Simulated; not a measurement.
# SnK2Cl6Al, a composed functional: a self-consistent calculation at fixed positions

Program: an electronic-structure code (development build), plane waves with its own PAW datasets. The cell is a crystal's, with a point defect. It was generated, and needn't be a real material.

## Input

Lengths are in Å, energies in eV and positions fractional. Keys for the starting density, mixing and convergence are left out.

```yaml
crystal:
  lattice:
    - [-0.245849, 5.166202, 5.273391]
    - [5.162508, -0.198096, 5.225638]
    - [4.897271, 4.853212, 0.067142]
  atoms:
    - { symbol: Sn, position: [0.004844, 0.98664, 0.994481] }
    - { symbol: K, position: [0.251601, 0.250466, 0.242797] }
    - { symbol: K, position: [0.744206, 0.755371, 0.747613] }
    - { symbol: Cl, position: [0.778007, 0.243199, 0.226306] }
    - { symbol: Cl, position: [0.223123, 0.760135, 0.261664] }
    - { symbol: Cl, position: [0.23243, 0.759814, 0.755137] }
    - { symbol: Cl, position: [0.75281, 0.229526, 0.77662] }
    - { symbol: Cl, position: [0.246729, 0.254186, 0.752429] }
    - { symbol: Cl, position: [0.75453, 0.752585, 0.256469] }
    - { symbol: Al, position: [0.480754, 0.569134, 0.475526] }
kpoints:
  mp_grid: { grid: [3, 3, 3], shift: [0.0, 0.0, 0.5] }
magnetization:
  spin_polarized: false
scf:
  occupations: { method: fermi_dirac }
  lower_state_search: "off"
hamiltonian:
  pseudopotentials: { kind: paw }
  xc: { exchange: r2scan, correlation: pbe }
total_charge: 2
basis:
  ecutwfc: 500
```

## Result

- Free energy: -16188.2184 eV per cell, -1618.8218 eV per atom (its zero depends on the PAW datasets)
- Energy extrapolated to zero smearing: -16188.2036 eV per cell
- Valence electrons: 75
- k-points at the start of the run: 14
- Spin: not polarised

Electrons near each atom are the smooth valence density's integral over a sphere (radii in Å: Sn 1.40, K 1.40, Cl 1.28, Al 1.40). The spheres may overlap, only waves up to 11 Å⁻¹ are summed, and the values aren't ionic charges.

| Atom | Electrons |
|---|---|
| Sn 1 | 12.04 |
| K 2 | 7.76 |
| K 3 | 7.76 |
| Cl 4 | 6.18 |
| Cl 5 | 6.24 |
| Cl 6 | 6.26 |
| Cl 7 | 6.20 |
| Cl 8 | 6.15 |
| Cl 9 | 6.23 |
| Al 10 | 1.47 |

Long-wave Fourier components of the smooth valence density, as its integral over the cell times exp(-iG·r), in electrons:

| h k l | d, Å | Re | Im |
|---|---|---|---|
| 1 0 0 | 6.189 | 12.8 | -0.47 |
| 0 1 0 | 6.114 | 12.1 | 1.42 |
| 1 1 1 | 5.802 | 10.6 | 1.08 |
| 0 0 1 | 5.702 | 11.5 | 0.21 |
| 1 1 0 | 5.215 | 9.16 | 1.25 |
| 0 1 1 | 5.134 | 9.24 | -1.34 |
| 1 0 1 | 5.089 | 9.32 | 0.25 |
| 1 -1 0 | 3.808 | 13.0 | -0.21 |
| 2 1 1 | 3.684 | 12.7 | 0.78 |
| 1 2 1 | 3.668 | 12.4 | 2.00 |
| 1 0 -1 | 3.648 | 12.7 | 1.45 |
| 0 1 -1 | 3.602 | 12.6 | -2.51 |
| 1 1 2 | 3.447 | 12.4 | 1.53 |
| 1 -1 -1 | 3.188 | 7.54 | -1.08 |

This state isn't known to be the ground state.
